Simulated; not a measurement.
# BrBi2SrN4, a composed functional: a self-consistent calculation at fixed positions

Program: an electronic-structure code (development build), plane waves with its own PAW datasets. The cell is disordered. It was generated, and needn't be a real material.

## Input

Lengths are in Å, energies in eV and positions fractional. Keys for the starting density, mixing and convergence are left out.

```yaml
crystal:
  lattice:
    - [4.810893, -0.797322, 0.417861]
    - [0.827202, 5.636678, 0.83869]
    - [-0.323236, 0.667793, 5.582333]
  atoms:
    - { symbol: Br, position: [0.469293, 0.6259, 0.956294] }
    - { symbol: Bi, position: [0.970261, 0.724532, 0.169916] }
    - { symbol: Bi, position: [0.382716, 0.124949, 0.172373] }
    - { symbol: Sr, position: [0.047685, 0.245034, 0.64845] }
    - { symbol: "N", position: [0.237794, 0.737324, 0.550732] }
    - { symbol: "N", position: [0.551998, 0.507579, 0.593694] }
    - { symbol: "N", position: [0.885255, 0.684368, 0.743186] }
    - { symbol: "N", position: [0.734688, 0.922626, 0.460887] }
kpoints:
  mp_grid: { grid: [4, 3, 4], shift: [0.0, 0.0, 0.0] }
magnetization:
  spin_polarized: false
scf:
  occupations: { method: tetrahedron }
  lower_state_search: "off"
hamiltonian:
  pseudopotentials: { kind: paw }
  xc: { exchange: r2scan, correlation: pbe }
basis:
  ecutwfc: 500
```

## Result

- Free energy: -32691.9344 eV per cell, -4086.4918 eV per atom (its zero depends on the PAW datasets)
- Valence electrons: 67
- k-points at the start of the run: 26
- Spin: not polarised

Electrons near each atom are the smooth valence density's integral over a sphere (radii in Å: Br 1.40, Bi 1.40, Sr 1.40, N 1.02). The spheres may overlap, only waves up to 11 Å⁻¹ are summed, and the values aren't ionic charges.

| Atom | Electrons |
|---|---|
| Br 1 | 6.22 |
| Bi 2 | 12.72 |
| Bi 3 | 12.76 |
| Sr 4 | 8.00 |
| N 5 | 4.41 |
| N 6 | 4.35 |
| N 7 | 4.42 |
| N 8 | 4.45 |

Long-wave Fourier components of the smooth valence density, as its integral over the cell times exp(-iG·r), in electrons:

| h k l | d, Å | Re | Im |
|---|---|---|---|
| 0 1 0 | 5.572 | 0.49 | 10.5 |
| 0 0 1 | 5.449 | -0.50 | -6.48 |
| 1 0 0 | 4.894 | 3.58 | -4.31 |
| 0 1 1 | 4.505 | 2.01 | -8.42 |
| 1 -1 0 | 3.692 | 6.23 | -11.5 |
| 1 1 0 | 3.662 | -9.20 | 5.76 |
| 1 0 1 | 3.661 | -6.23 | -0.74 |
| 1 0 -1 | 3.622 | 0.93 | -5.45 |
| 0 1 -1 | 3.482 | -1.68 | 10.9 |
| 1 1 1 | 3.318 | 5.62 | 12.9 |
| 1 -1 -1 | 3.311 | 15.0 | -14.2 |
| 1 -1 1 | 2.853 | -12.9 | -6.76 |
| 1 1 -1 | 2.821 | -15.3 | -6.03 |
| 0 2 0 | 2.786 | -11.1 | -12.6 |

This state isn't known to be the ground state.
